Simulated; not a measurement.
# Ni3Tm3Ga3, r2SCAN: a self-consistent calculation at fixed positions

Program: an electronic-structure code (development build), plane waves with its own PAW datasets. The cell is a known structure type with other elements put in, at an estimated volume. It was generated, and needn't be a real material.

## Input

Lengths are in Å, energies in eV and positions fractional. Keys for the starting density, mixing and convergence are left out.

```yaml
crystal:
  lattice:
    - [3.496148, 6.055503, 0.0]
    - [-3.496148, 6.055503, 0.0]
    - [0.0, 0.0, 4.261554]
  atoms:
    - { symbol: Ni, position: [0.2433, 0.7567, 0.5] }
    - { symbol: Ni, position: [0.7567, 0.0, 0.5] }
    - { symbol: Ni, position: [0.0, 0.2433, 0.5] }
    - { symbol: Tm, position: [0.57157, 0.42843, 0.0] }
    - { symbol: Tm, position: [0.42843, 0.0, 0.0] }
    - { symbol: Tm, position: [0.0, 0.57157, 0.0] }
    - { symbol: Ga, position: [0.6667, 0.6666, 0.5] }
    - { symbol: Ga, position: [0.3333, 0.3334, 0.5] }
    - { symbol: Ga, position: [0.0, 0.0, 0.0] }
kpoints:
  mp_grid: { grid: [3, 3, 4], shift: [0.0, 0.0, 0.0] }
magnetization:
  spin_polarized: false
scf:
  occupations: { method: gaussian, width: 0.263 }
  lower_state_search: standard
hamiltonian:
  pseudopotentials: { kind: paw }
  xc: r2scan
basis:
  ecutwfc: 500
```

## Result

- Free energy: -67675.6888 eV per cell, -7519.5210 eV per atom (its zero depends on the PAW datasets)
- Energy extrapolated to zero smearing: -67675.1589 eV per cell
- Valence electrons: 162
- k-points at the start of the run: 12
- Spin: not polarised

Electrons near each atom are the smooth valence density's integral over a sphere (radii in Å: Ni 1.38, Tm 1.40, Ga 1.40). The spheres may overlap, only waves up to 11 Å⁻¹ are summed, and the values aren't ionic charges.

| Atom | Electrons |
|---|---|
| Ni 1 | 17.31 |
| Ni 2 | 17.31 |
| Ni 3 | 17.31 |
| Tm 4 | 20.83 |
| Tm 5 | 20.82 |
| Tm 6 | 20.83 |
| Ga 7 | 12.14 |
| Ga 8 | 12.14 |
| Ga 9 | 12.00 |

Long-wave Fourier components of the smooth valence density, as the integral over the cell of the density times exp(-iG·r), in electrons:

| h k l | d, Å | Re | Im |
|---|---|---|---|
| 0 1 0 | 6.056 | 1.66 | 0.00 |
| 1 0 0 | 6.056 | 1.67 | 0.00 |
| 1 1 0 | 6.056 | 1.67 | 0.00 |
| 0 0 1 | 4.262 | -1.78 | 0.00 |
| 1 -1 0 | 3.496 | -3.87 | -0.19 |
| 1 2 0 | 3.496 | -3.87 | -0.19 |
| 2 1 0 | 3.496 | -3.87 | 0.19 |
| 0 1 1 | 3.485 | -9.76 | 0.00 |
| 0 1 -1 | 3.485 | -9.76 | 0.00 |
| 1 0 1 | 3.485 | -9.76 | 0.00 |
| 1 0 -1 | 3.485 | -9.76 | 0.00 |
| 1 1 1 | 3.485 | -9.76 | 0.00 |
| 1 1 -1 | 3.485 | -9.76 | 0.00 |
| 0 2 0 | 3.028 | 21.9 | 0.00 |

This state isn't known to be the ground state. Spin polarisation was switched off, and a magnetic state may lie much lower.
